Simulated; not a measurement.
# Cl3Cd, r2SCAN: a self-consistent calculation at fixed positions

Program: an electronic-structure code (development build), plane waves with its own PAW datasets. The system is an isolated atom, molecule or cluster in a periodic box.

## Input

Lengths are in Å, energies in eV and positions fractional. Keys for the starting density, mixing and convergence are left out.

```yaml
crystal:
  lattice:
    - [12.846413, 0.0, 0.0]
    - [0.0, 11.241909, 0.0]
    - [0.0, 0.0, 12.880655]
  atoms:
    - { symbol: Cl, position: [0.419550912, 0.413431985, 0.392362864] }
    - { symbol: Cd, position: [0.500915947, 0.575624713, 0.498032083] }
    - { symbol: Cl, position: [0.638205269, 0.586568015, 0.360832937] }
    - { symbol: Cl, position: [0.361794731, 0.571394982, 0.639167063] }
kpoints:
  mp_grid: { grid: [1, 1, 1], shift: [0.0, 0.0, 0.0] }
magnetization:
  spin_polarized: false
scf:
  occupations: { method: cold, width: 0.1221 }
  lower_state_search: "off"
hamiltonian:
  pseudopotentials: { kind: paw }
  xc: r2scan
total_charge: 1
basis:
  ecutwfc: 500
```

## Result

- Free energy: -11511.0122 eV per cell, -2877.7531 eV per atom (its zero depends on the PAW datasets)
- Energy extrapolated to zero smearing: -11510.9916 eV per cell
- Valence electrons: 40
- k-points at the start of the run: 1
- Spin: not polarised

Electrons near each atom are the smooth valence density's integral over a sphere (radii in Å: Cl 1.28, Cd 1.40). The spheres may overlap, only waves up to 11 Å⁻¹ are summed, and the values aren't ionic charges.

| Atom | Electrons |
|---|---|
| Cl 1 | 5.91 |
| Cd 2 | 18.47 |
| Cl 3 | 5.92 |
| Cl 4 | 5.91 |

Long-wave Fourier components of the smooth valence density, as its integral over the cell times exp(-iG·r), in electrons:

| h k l | d, Å | Re | Im |
|---|---|---|---|
| 0 0 1 | 12.881 | -32.6 | -4.41 |
| 1 0 0 | 12.846 | -33.3 | -3.13 |
| 0 1 0 | 11.242 | -33.8 | 11.4 |
| 1 0 1 | 9.096 | 33.7 | 6.09 |
| 1 0 -1 | 9.096 | 22.6 | -1.43 |
| 0 1 1 | 8.470 | 26.2 | -6.26 |
| 0 1 -1 | 8.470 | 29.2 | -13.1 |
| 1 1 0 | 8.460 | 26.3 | -6.62 |
| 1 -1 0 | 8.460 | 30.2 | 12.2 |
| 1 1 1 | 7.071 | -25.9 | 7.73 |
| 1 1 -1 | 7.071 | -19.2 | 5.05 |
| 1 -1 1 | 7.071 | -31.4 | -17.7 |
| 1 -1 -1 | 7.071 | -19.4 | -3.23 |
| 0 0 2 | 6.440 | 17.0 | 6.25 |

This state isn't known to be the ground state.
